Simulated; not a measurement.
# Si2SrPd2, HSE06: a self-consistent calculation at fixed positions

Program: an electronic-structure code (development build), plane waves with its own PAW datasets. The cell matches entry 1538944 of the Crystallography Open Database, at 1.037 times its volume per atom.

## Input

Lengths are in Å, energies in eV and positions fractional. Keys for the starting density, mixing and convergence are left out.

```yaml
crystal:
  lattice:
    - [0.0, 4.362358, 0.0]
    - [4.362358, 0.0, 0.0]
    - [2.181179, 2.181179, -4.997987]
  atoms:
    - { symbol: Si, position: [0.375, 0.375, 0.25], spin: 0.0 }
    - { symbol: Si, position: [0.625, 0.625, 0.75], spin: 0.0 }
    - { symbol: Sr, position: [0.0, 0.0, 0.0], spin: 0.0 }
    - { symbol: Pd, position: [0.75, 0.25, 0.5], spin: 1.0 }
    - { symbol: Pd, position: [0.25, 0.75, 0.5], spin: 1.0 }
kpoints:
  mp_grid: { grid: [3, 3, 2], shift: [0, 0, 0] }
magnetization:
  spin_polarized: true
scf:
  occupations: { method: fermi_dirac }
hamiltonian:
  pseudopotentials: { kind: paw }
  xc: hse06
basis:
  ecutwfc: 420
```

## Result

The hybrid ran on the mesh above. Its free energy and density were then corrected to a 5×5×4 mesh, by adding the change that a PBE run showed between the two meshes.

- Free energy: -18773.8827 eV per cell, -3754.7765 eV per atom (its zero depends on the PAW datasets)
- Valence electrons: 54
- k-points at the start of the run: 8
- Spin: collinear, with every site's spin moment under 0.01 μB

Electrons near each atom are the smooth valence density's integral over a sphere (radii in Å: Si 1.40, Sr 1.40, Pd 1.40). The spheres may overlap, only waves up to 11 Å⁻¹ are summed, and the values aren't ionic charges.

| Atom | Electrons |
|---|---|
| Si 1 | 3.41 |
| Si 2 | 3.41 |
| Sr 3 | 8.06 |
| Pd 4 | 17.46 |
| Pd 5 | 17.46 |

Long-wave Fourier components of the smooth valence density, as its integral over the cell times exp(-iG·r), in electrons:

| h k l | d, Å | Re | Im |
|---|---|---|---|
| 0 0 1 | 4.998 | -23.3 | 0.00 |
| 0 1 0 | 3.998 | 3.40 | 0.00 |
| 0 1 1 | 3.998 | 3.40 | 0.00 |
| 1 0 0 | 3.998 | 3.40 | 0.00 |
| 1 0 1 | 3.998 | 3.40 | 0.00 |
| 1 1 1 | 3.085 | -16.9 | 0.00 |
| 1 -1 0 | 3.085 | -16.9 | 0.00 |
| 0 1 2 | 2.648 | 4.80 | 0.00 |
| 0 1 -1 | 2.648 | 4.80 | 0.00 |
| 1 0 2 | 2.648 | 4.80 | 0.00 |
| 1 0 -1 | 2.648 | 4.80 | 0.00 |
| 1 1 0 | 2.625 | 24.6 | 0.00 |
| 1 1 2 | 2.625 | 24.6 | 0.00 |
| 1 -1 1 | 2.625 | 24.6 | 0.00 |

This state isn't known to be the ground state.
